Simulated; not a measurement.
# Br2Na2, LDA with spin-orbit coupling: a self-consistent calculation at fixed positions

Program: an electronic-structure code (development build), plane waves with its own PAW datasets. The cell is a known structure type with other elements put in, at an estimated volume. It was generated, and needn't be a real material.

## Input

Lengths are in Å, energies in eV and positions fractional. Keys for the starting density, mixing and convergence are left out.

```yaml
crystal:
  lattice:
    - [5.502953, 0.0, 0.0]
    - [0.0, 6.65528, 0.0]
    - [0.033323, 0.0, 5.785061]
  atoms:
    - { symbol: Br, position: [0.0, 0.182, 0.25] }
    - { symbol: Br, position: [0.0, 0.818, 0.75] }
    - { symbol: Na, position: [0.5, 0.68, 0.25] }
    - { symbol: Na, position: [0.5, 0.32, 0.75] }
kpoints:
  mp_grid: { grid: [3, 3, 3], shift: [0.5, 0.5, 0.0] }
magnetization:
  noncollinear: true
  spin_orbit: true
scf:
  occupations: { method: fermi_dirac }
hamiltonian:
  pseudopotentials: { kind: paw_fr }
  xc: lda
basis:
  ecutwfc: 420
```

## Result

- Free energy: -8323.7671 eV per cell, -2080.9418 eV per atom (its zero depends on the PAW datasets)
- Energy extrapolated to zero smearing: -8323.7664 eV per cell
- Valence electrons: 32
- k-points at the start of the run: 10
- Spin: spinor wavefunctions, with every site's spin moment under 0.01 μB

Electrons near each atom are the smooth valence density's integral over a sphere (radii in Å: Br 1.40, Na 1.40). The spheres may overlap, only waves up to 11 Å⁻¹ are summed, and the values aren't ionic charges.

| Atom | Electrons |
|---|---|
| Br 1 | 5.95 |
| Br 2 | 5.95 |
| Na 3 | 8.02 |
| Na 4 | 8.02 |

Long-wave Fourier components of the smooth valence density, as the integral over the cell of the density times exp(-iG·r), in electrons:

| h k l | d, Å | Re | Im |
|---|---|---|---|
| 0 1 0 | 6.655 | -1.76 | 0.00 |
| 1 0 0 | 5.503 | -4.06 | 0.00 |
| 0 1 1 | 4.366 | 4.64 | 0.00 |
| 0 1 -1 | 4.366 | -4.64 | 0.00 |
| 1 1 0 | 4.241 | 9.93 | 0.00 |
| 1 -1 0 | 4.241 | 9.93 | 0.00 |
| 1 1 1 | 3.428 | -19.0 | 0.00 |
| 1 -1 1 | 3.428 | 19.0 | 0.00 |
| 1 1 -1 | 3.413 | 18.9 | 0.00 |
| 1 -1 -1 | 3.413 | -18.9 | 0.00 |
| 0 2 0 | 3.328 | -13.3 | 0.00 |
| 0 0 2 | 2.893 | -18.3 | 0.00 |
| 0 2 1 | 2.885 | -14.0 | 0.00 |
| 0 2 -1 | 2.885 | 14.0 | 0.00 |

This state isn't known to be the ground state.
